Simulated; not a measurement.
# Cu3SbS4, PBEsol with spin-orbit coupling: a self-consistent calculation at fixed positions

Program: an electronic-structure code (development build), plane waves with its own PAW datasets. The cell matches entry 9011133 of the Crystallography Open Database, at 1.001 times its volume per atom.

## Input

Lengths are in Å, energies in eV and positions fractional. Keys for the starting density, mixing and convergence are left out.

```yaml
crystal:
  lattice:
    - [0.0, 5.387502, 0.0]
    - [5.387502, 0.0, 0.0]
    - [2.693751, 2.693751, -5.379498]
  atoms:
    - { symbol: Cu, position: [0.5, 0.5, 0.0] }
    - { symbol: Cu, position: [0.75, 0.25, 0.5] }
    - { symbol: Cu, position: [0.25, 0.75, 0.5] }
    - { symbol: Sb, position: [0.0, 0.0, 0.0] }
    - { symbol: S, position: [0.387, 0.387, 0.736] }
    - { symbol: S, position: [0.613, 0.123, 0.264] }
    - { symbol: S, position: [0.877, 0.877, 0.736] }
    - { symbol: S, position: [0.123, 0.613, 0.264] }
kpoints:
  mp_grid: { grid: [4, 4, 4], shift: [0.0, 0.0, 0.5] }
magnetization:
  noncollinear: true
  spin_orbit: true
scf:
  occupations: { method: fermi_dirac }
hamiltonian:
  pseudopotentials: { kind: paw_fr }
  xc: pbesol
basis:
  ecutwfc: 420
```

## Result

- Free energy: -29719.3275 eV per cell, -3714.9159 eV per atom (its zero depends on the PAW datasets)
- Energy extrapolated to zero smearing: -29719.3066 eV per cell
- Valence electrons: 96
- k-points at the start of the run: 11
- Spin: spinor wavefunctions, with every site's spin moment under 0.01 μB

Electrons near each atom are the smooth valence density's integral over a sphere (radii in Å: Cu 1.40, Sb 1.40, S 1.32). The spheres may overlap, only waves up to 11 Å⁻¹ are summed, and the values aren't ionic charges.

| Atom | Electrons |
|---|---|
| Cu 1 | 18.68 |
| Cu 2 | 18.82 |
| Cu 3 | 18.82 |
| Sb 4 | 13.28 |
| S 5 | 5.43 |
| S 6 | 5.43 |
| S 7 | 5.43 |
| S 8 | 5.43 |

Long-wave Fourier components of the smooth valence density, as its integral over the cell times exp(-iG·r), in electrons:

| h k l | d, Å | Re | Im |
|---|---|---|---|
| 0 0 1 | 5.380 | -6.70 | 0.00 |
| 0 1 0 | 4.817 | -5.63 | 0.00 |
| 0 1 1 | 4.817 | -5.63 | 0.00 |
| 1 0 0 | 4.817 | -5.63 | 0.00 |
| 1 0 1 | 4.817 | -5.63 | 0.00 |
| 1 1 1 | 3.809 | -5.64 | 0.00 |
| 1 -1 0 | 3.809 | -5.64 | 0.00 |
| 1 1 0 | 3.109 | 53.4 | 11.0 |
| 1 1 2 | 3.109 | 53.4 | -11.0 |
| 1 -1 1 | 3.109 | 53.4 | 11.0 |
| 1 -1 -1 | 3.109 | 53.4 | -11.0 |
| 0 1 2 | 2.985 | -5.62 | 0.00 |
| 0 1 -1 | 2.985 | -5.62 | 0.00 |
| 1 0 2 | 2.985 | -5.62 | 0.00 |

This state isn't known to be the ground state.
